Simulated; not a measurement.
# SmBNi3, a composed functional: a self-consistent calculation at fixed positions

Program: an electronic-structure code (development build), plane waves with its own PAW datasets. The cell is a known structure type with other elements put in, then strained and with its atoms displaced. It was generated, and needn't be a real material.

## Input

Lengths are in Å, energies in eV and positions fractional. Keys for the starting density, mixing and convergence are left out.

```yaml
crystal:
  lattice:
    - [3.924466, -0.132459, 0.033505]
    - [-0.132459, 3.917792, 0.035576]
    - [0.033505, 0.035576, 4.022401]
  atoms:
    - { symbol: Sm, position: [0.991942, 0.002722, 0.004804] }
    - { symbol: B, position: [0.486217, 0.477038, 0.501807] }
    - { symbol: Ni, position: [0.993169, 0.537204, 0.5216] }
    - { symbol: Ni, position: [0.481343, 0.01249, 0.522594] }
    - { symbol: Ni, position: [0.496602, 0.502709, 0.012547] }
kpoints:
  mp_grid: { grid: [5, 5, 5], shift: [0.5, 0.0, 0.5] }
magnetization:
  spin_polarized: false
scf:
  occupations: { method: fermi_dirac, width: 0.0796 }
  lower_state_search: "off"
hamiltonian:
  pseudopotentials: { kind: paw }
  xc: { exchange: rpw86, correlation: none }
basis:
  ecutwfc: 420
```

## Result

- Free energy: -25852.0442 eV per cell, -5170.4088 eV per atom (its zero depends on the PAW datasets)
- Energy extrapolated to zero smearing: -25851.9276 eV per cell
- Valence electrons: 73
- k-points at the start of the run: 63
- Spin: not polarised

Electrons near each atom are the smooth valence density's integral over a sphere (radii in Å: Sm 1.40, B 1.15, Ni 1.38). The spheres may overlap, only waves up to 11 Å⁻¹ are summed, and the values aren't ionic charges.

| Atom | Electrons |
|---|---|
| Sm 1 | 13.95 |
| B 2 | 3.42 |
| Ni 3 | 18.07 |
| Ni 4 | 18.13 |
| Ni 5 | 18.01 |

Long-wave Fourier components of the smooth valence density, as its integral over the cell times exp(-iG·r), in electrons:

| h k l | d, Å | Re | Im |
|---|---|---|---|
| 0 0 1 | 4.021 | -6.04 | 2.72 |
| 1 0 0 | 3.917 | -6.22 | -1.08 |
| 0 1 0 | 3.911 | -5.92 | 2.10 |
| 1 -1 0 | 2.866 | -3.00 | -5.29 |
| 1 0 1 | 2.831 | -3.72 | 1.95 |
| 0 1 1 | 2.830 | -4.33 | -0.79 |
| 1 0 -1 | 2.781 | -4.06 | 0.48 |
| 0 1 -1 | 2.778 | -3.89 | -2.62 |
| 1 1 0 | 2.678 | -3.79 | 2.56 |
| 1 -1 -1 | 2.335 | 39.1 | 10.7 |
| 1 -1 1 | 2.333 | 40.8 | 2.13 |
| 1 1 1 | 2.255 | 39.1 | -5.93 |
| 1 1 -1 | 2.204 | 38.9 | 2.53 |
| 0 0 2 | 2.011 | 36.2 | -7.72 |

A later search on this cell and these settings reached a lower state, so the state above isn't the ground state.
